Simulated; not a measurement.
# F6Na2O4, a composed functional: a self-consistent calculation at fixed positions

Program: an electronic-structure code (development build), plane waves with its own PAW datasets. The cell is a known structure type with other elements put in, then strained and with its atoms displaced. It was generated, and needn't be a real material.

## Input

Lengths are in Å, energies in eV and positions fractional. Keys for the starting density, mixing and convergence are left out.

```yaml
crystal:
  lattice:
    - [3.15969, 3.226355, -0.21953]
    - [3.138249, -3.20593, 0.085589]
    - [0.14209, 0.30834, -6.460427]
  atoms:
    - { symbol: F, position: [0.55404, 0.457656, 0.741185] }
    - { symbol: F, position: [0.46921, 0.525388, 0.247917] }
    - { symbol: Na, position: [0.016404, 0.975144, 0.987587] }
    - { symbol: Na, position: [0.025971, 0.975549, 0.496484] }
    - { symbol: O, position: [0.693239, 0.314823, 0.953864] }
    - { symbol: O, position: [0.318556, 0.678312, 0.439426] }
    - { symbol: O, position: [0.323608, 0.679931, 0.057235] }
    - { symbol: O, position: [0.685925, 0.33388, 0.557451] }
    - { symbol: F, position: [0.229593, 0.152386, 0.765346] }
    - { symbol: F, position: [0.736249, 0.819692, 0.268494] }
    - { symbol: F, position: [0.163477, 0.237189, 0.249751] }
    - { symbol: F, position: [0.801933, 0.76687, 0.728173] }
kpoints:
  mp_grid: { grid: [4, 4, 3], shift: [0.0, 0.0, 0.0] }
magnetization:
  spin_polarized: false
scf:
  occupations: { method: fermi_dirac, width: 0.0175 }
  lower_state_search: "off"
hamiltonian:
  pseudopotentials: { kind: paw }
  xc: { exchange: rpbe, correlation: pbe }
basis:
  ecutwfc: 420
```

## Result

- Free energy: -10083.9589 eV per cell, -840.3299 eV per atom (its zero depends on the PAW datasets)
- Energy extrapolated to zero smearing: -10083.9452 eV per cell
- Valence electrons: 84
- k-points at the start of the run: 26
- Spin: not polarised

Electrons near each atom are the smooth valence density's integral over a sphere (radii in Å: F 0.96, Na 1.40, O 0.95). The spheres may overlap, only waves up to 11 Å⁻¹ are summed, and the values aren't ionic charges.

| Atom | Electrons |
|---|---|
| F 1 | 6.64 |
| F 2 | 6.54 |
| Na 3 | 9.13 |
| Na 4 | 9.17 |
| O 5 | 5.22 |
| O 6 | 5.40 |
| O 7 | 5.26 |
| O 8 | 5.52 |
| F 9 | 6.63 |
| F 10 | 6.58 |
| F 11 | 6.58 |
| F 12 | 6.62 |

Long-wave Fourier components of the smooth valence density, as its integral over the cell times exp(-iG·r), in electrons:

| h k l | d, Å | Re | Im |
|---|---|---|---|
| 0 0 1 | 6.434 | -1.12 | -0.06 |
| 1 0 0 | 4.499 | 1.00 | -0.39 |
| 0 1 0 | 4.483 | 1.95 | 2.35 |
| 1 0 1 | 3.868 | -7.80 | -0.45 |
| 0 1 -1 | 3.742 | -5.99 | -3.86 |
| 0 1 1 | 3.618 | 7.10 | -0.43 |
| 1 0 -1 | 3.530 | 7.72 | -2.48 |
| 0 0 2 | 3.217 | -5.13 | 1.15 |
| 1 -1 0 | 3.205 | 31.3 | -3.30 |
| 1 1 0 | 3.147 | 22.2 | -3.46 |
| 1 -1 1 | 2.984 | 16.3 | 1.10 |
| 1 1 1 | 2.876 | 1.53 | 0.20 |
| 1 1 -1 | 2.780 | -0.10 | -0.85 |
| 1 -1 -1 | 2.766 | -18.2 | 0.06 |

This state isn't known to be the ground state.
